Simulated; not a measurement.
# Ir4Sb12, PBE: a self-consistent calculation at fixed positions

Program: an electronic-structure code (development build), plane waves with its own PAW datasets. The cell matches entry 9015123 of the Crystallography Open Database, at 1.050 times its volume per atom.

## Input

Lengths are in Å, energies in eV and positions fractional. Keys for the starting density, mixing and convergence are left out.

```yaml
crystal:
  lattice:
    - [-4.701741, 4.701741, 4.701741]
    - [4.701741, -4.701741, 4.701741]
    - [4.701741, 4.701741, -4.701741]
  atoms:
    - { symbol: Ir, position: [0.5, 0.5, 0.5] }
    - { symbol: Ir, position: [0.0, 0.0, 0.5] }
    - { symbol: Ir, position: [0.5, 0.0, 0.0] }
    - { symbol: Ir, position: [0.0, 0.5, 0.0] }
    - { symbol: Sb, position: [0.4945, 0.1538, 0.3407] }
    - { symbol: Sb, position: [0.8131, 0.1538, 0.6593] }
    - { symbol: Sb, position: [0.5055, 0.8462, 0.6593] }
    - { symbol: Sb, position: [0.1869, 0.8462, 0.3407] }
    - { symbol: Sb, position: [0.3407, 0.4945, 0.1538] }
    - { symbol: Sb, position: [0.6593, 0.8131, 0.1538] }
    - { symbol: Sb, position: [0.6593, 0.5055, 0.8462] }
    - { symbol: Sb, position: [0.3407, 0.1869, 0.8462] }
    - { symbol: Sb, position: [0.1538, 0.3407, 0.4945] }
    - { symbol: Sb, position: [0.1538, 0.6593, 0.8131] }
    - { symbol: Sb, position: [0.8462, 0.6593, 0.5055] }
    - { symbol: Sb, position: [0.8462, 0.3407, 0.1869] }
kpoints:
  mp_grid: { grid: [3, 3, 3], shift: [0.0, 0.0, 0.0] }
magnetization:
  spin_polarized: false
scf:
  occupations: { method: fermi_dirac }
  lower_state_search: "off"
hamiltonian:
  pseudopotentials: { kind: paw }
  xc: pbe
basis:
  ecutwfc: 420
```

## Result

- Free energy: -125560.3190 eV per cell, -7847.5199 eV per atom (its zero depends on the PAW datasets)
- Energy extrapolated to zero smearing: -125560.3084 eV per cell
- Valence electrons: 248
- k-points at the start of the run: 4
- Spin: not polarised

Electrons near each atom are the smooth valence density's integral over a sphere (radii in Å: Ir 1.40, Sb 1.40). The spheres may overlap, only waves up to 11 Å⁻¹ are summed, and the values aren't ionic charges.

| Atom | Electrons |
|---|---|
| Ir 1 | 16.12 |
| Ir 2 | 16.12 |
| Ir 3 | 16.12 |
| Ir 4 | 16.12 |
| Sb 5 | 13.14 |
| Sb 6 | 13.14 |
| Sb 7 | 13.14 |
| Sb 8 | 13.14 |
| Sb 9 | 13.14 |
| Sb 10 | 13.14 |
| Sb 11 | 13.14 |
| Sb 12 | 13.14 |
| Sb 13 | 13.14 |
| Sb 14 | 13.14 |
| Sb 15 | 13.14 |
| Sb 16 | 13.14 |

Long-wave Fourier components of the smooth valence density, as its integral over the cell times exp(-iG·r), in electrons:

| h k l | d, Å | Re | Im |
|---|---|---|---|
| 0 0 1 | 6.649 | -14.6 | 0.00 |
| 0 1 0 | 6.649 | -14.6 | 0.00 |
| 0 1 -1 | 6.649 | -14.6 | 0.00 |
| 1 0 0 | 6.649 | -14.6 | 0.00 |
| 1 0 -1 | 6.649 | -14.6 | 0.00 |
| 1 -1 0 | 6.649 | -14.6 | 0.00 |
| 1 1 -1 | 4.702 | -43.7 | 0.00 |
| 1 -1 1 | 4.702 | -43.7 | 0.00 |
| 1 -1 -1 | 4.702 | -43.7 | 0.00 |
| 0 1 1 | 3.839 | -15.0 | 0.00 |
| 0 1 -2 | 3.839 | -15.0 | 0.00 |
| 0 2 -1 | 3.839 | -15.0 | 0.00 |
| 1 0 1 | 3.839 | -15.0 | 0.00 |
| 1 0 -2 | 3.839 | -15.0 | 0.00 |

This state isn't known to be the ground state.
